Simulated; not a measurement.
# TiRb2Cl6, r2SCAN: a self-consistent calculation at fixed positions

Program: an electronic-structure code (development build), plane waves with its own PAW datasets. The cell is strained, with displaced atoms. It was generated, and needn't be a real material.

## Input

Lengths are in Å, energies in eV and positions fractional. Keys for the starting density, mixing and convergence are left out.

```yaml
crystal:
  lattice:
    - [-0.029853, 4.8942, 4.916602]
    - [4.925571, -0.02742, 4.914169]
    - [4.957446, 4.923642, -0.059295]
  atoms:
    - { symbol: Ti, position: [0.974784, 0.954734, 0.012924] }
    - { symbol: Rb, position: [0.256237, 0.260357, 0.204325] }
    - { symbol: Rb, position: [0.826544, 0.745174, 0.687052] }
    - { symbol: Cl, position: [0.771752, 0.238006, 0.200066] }
    - { symbol: Cl, position: [0.274139, 0.784424, 0.20263] }
    - { symbol: Cl, position: [0.260463, 0.70017, 0.809625] }
    - { symbol: Cl, position: [0.743107, 0.247348, 0.797993] }
    - { symbol: Cl, position: [0.229472, 0.221933, 0.750531] }
    - { symbol: Cl, position: [0.719537, 0.810568, 0.236511] }
kpoints:
  mp_grid: { grid: [3, 3, 3], shift: [0.0, 0.5, 0.0] }
magnetization:
  spin_polarized: false
scf:
  occupations: { method: fermi_dirac, width: 0.0921 }
  lower_state_search: "off"
hamiltonian:
  pseudopotentials: { kind: paw }
  xc: r2scan
basis:
  ecutwfc: 500
```

## Result

- Free energy: -15578.6322 eV per cell, -1730.9591 eV per atom (its zero depends on the PAW datasets)
- Energy extrapolated to zero smearing: -15578.6322 eV per cell
- Valence electrons: 72
- k-points at the start of the run: 14
- Spin: not polarised

Electrons near each atom are the smooth valence density's integral over a sphere (radii in Å: Ti 1.40, Rb 1.40, Cl 1.28). The spheres may overlap, only waves up to 11 Å⁻¹ are summed, and the values aren't ionic charges.

| Atom | Electrons |
|---|---|
| Ti 1 | 11.36 |
| Rb 2 | 7.48 |
| Rb 3 | 7.45 |
| Cl 4 | 6.27 |
| Cl 5 | 6.23 |
| Cl 6 | 6.27 |
| Cl 7 | 6.29 |
| Cl 8 | 6.24 |
| Cl 9 | 6.40 |

Long-wave Fourier components of the smooth valence density, as its integral over the cell times exp(-iG·r), in electrons:

| h k l | d, Å | Re | Im |
|---|---|---|---|
| 0 0 1 | 5.752 | 17.2 | -1.09 |
| 1 0 0 | 5.706 | 11.7 | 0.52 |
| 0 1 0 | 5.703 | 12.1 | 1.81 |
| 1 1 1 | 5.661 | 13.2 | 3.27 |
| 0 1 1 | 4.956 | 7.98 | -5.63 |
| 1 1 0 | 4.944 | 7.19 | 6.31 |
| 1 0 1 | 4.922 | 7.14 | 1.12 |
| 1 0 -1 | 3.522 | 7.09 | -4.35 |
| 0 1 -1 | 3.509 | 8.41 | 2.98 |
| 1 1 2 | 3.493 | 9.92 | 8.30 |
| 1 -1 0 | 3.492 | 8.26 | 0.89 |
| 1 2 1 | 3.479 | 8.67 | 0.97 |
| 2 1 1 | 3.469 | 7.93 | 1.50 |
| 1 1 -1 | 3.001 | 12.3 | 2.50 |

This state isn't known to be the ground state.
